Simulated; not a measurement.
# Au4In2Pr2, PBE +U: a self-consistent calculation at fixed positions

Program: an electronic-structure code (development build), plane waves with its own PAW datasets. The cell is a known structure type with other elements put in, at an estimated volume. It was generated, and needn't be a real material.

## Input

Lengths are in Å, energies in eV and positions fractional. Keys for the starting density, mixing and convergence are left out.

```yaml
crystal:
  lattice:
    - [0.0, 3.52249543, 3.52249543]
    - [7.04499086, 0.0, 7.04499086]
    - [3.52249543, 3.52249543, 0.0]
  atoms:
    - { symbol: Au, position: [0.25, 0.125, 0.25] }
    - { symbol: Au, position: [0.25, 0.625, 0.25] }
    - { symbol: Au, position: [0.75, 0.375, 0.75] }
    - { symbol: Au, position: [0.75, 0.875, 0.75] }
    - { symbol: In, position: [0.0, 0.0, 0.0] }
    - { symbol: In, position: [0.0, 0.5, 0.0] }
    - { symbol: Pr, position: [0.5, 0.25, 0.5], spin: 2.0 }
    - { symbol: Pr, position: [0.5, 0.75, 0.5], spin: -2.0 }
kpoints:
  mp_grid: { grid: [5, 3, 5], shift: [0.0, 0.0, 0.0] }
magnetization:
  spin_polarized: true
scf:
  occupations: { method: fermi_dirac, width: 0.0766 }
hamiltonian:
  pseudopotentials: { kind: paw }
  xc: pbe
  hubbard:
    projectors: all-electron-ortho-atomic
    sites: [{ species: Pr, l: f, u_eff: 2.92 }]
basis:
  ecutwfc: 420
```

## Result

- Free energy: -77666.3781 eV per cell, -9708.2973 eV per atom (its zero depends on the PAW datasets)
- Energy extrapolated to zero smearing: -77666.3429 eV per cell
- Valence electrons: 128
- k-points at the start of the run: 38 (the crystal's symmetry wasn't imposed)
- Spin: collinear
- Total spin moment of the cell: about 0.0 μB

Electrons near each atom are the smooth valence density's integral over a sphere (radii in Å: Au 1.40, In 1.40, Pr 1.40). The spheres may overlap, only waves up to 11 Å⁻¹ are summed, and the values aren't ionic charges. The spin moments are the program's own, from other spheres that don't overlap.

| Atom | Electrons | Spin moment, μB |
|---|---|---|
| Au 1 | 17.89 | 0.00 |
| Au 2 | 17.89 | 0.00 |
| Au 3 | 17.89 | 0.00 |
| Au 4 | 17.89 | 0.00 |
| In 5 | 11.44 | 0.00 |
| In 6 | 11.44 | 0.00 |
| Pr 7 | 10.45 | 1.99 |
| Pr 8 | 10.45 | -1.99 |

Long-wave Fourier components of the smooth valence density, as the integral over the cell of the density times exp(-iG·r), in electrons:

| h k l | d, Å | Re | Im |
|---|---|---|---|
| 0 0 1 | 4.067 | 3.03 | 0.00 |
| 0 2 0 | 4.067 | 3.03 | 0.00 |
| 1 0 0 | 4.067 | 3.01 | 0.00 |
| 1 2 1 | 4.067 | 3.03 | 0.00 |
| 0 2 1 | 3.522 | -22.4 | 0.00 |
| 1 0 1 | 3.522 | -22.4 | 0.00 |
| 1 2 0 | 3.522 | -22.4 | 0.00 |
| 0 2 -1 | 2.491 | 59.2 | 0.00 |
| 1 0 -1 | 2.491 | 59.2 | 0.00 |
| 1 2 2 | 2.491 | 59.2 | 0.00 |
| 1 4 1 | 2.491 | 59.2 | 0.00 |
| 1 -2 0 | 2.491 | 59.2 | 0.00 |
| 2 2 1 | 2.491 | 59.2 | 0.00 |
| 0 2 2 | 2.124 | 4.61 | 0.00 |

This state isn't known to be the ground state. An open f shell has many self-consistent states, and a run often ends in a higher one.
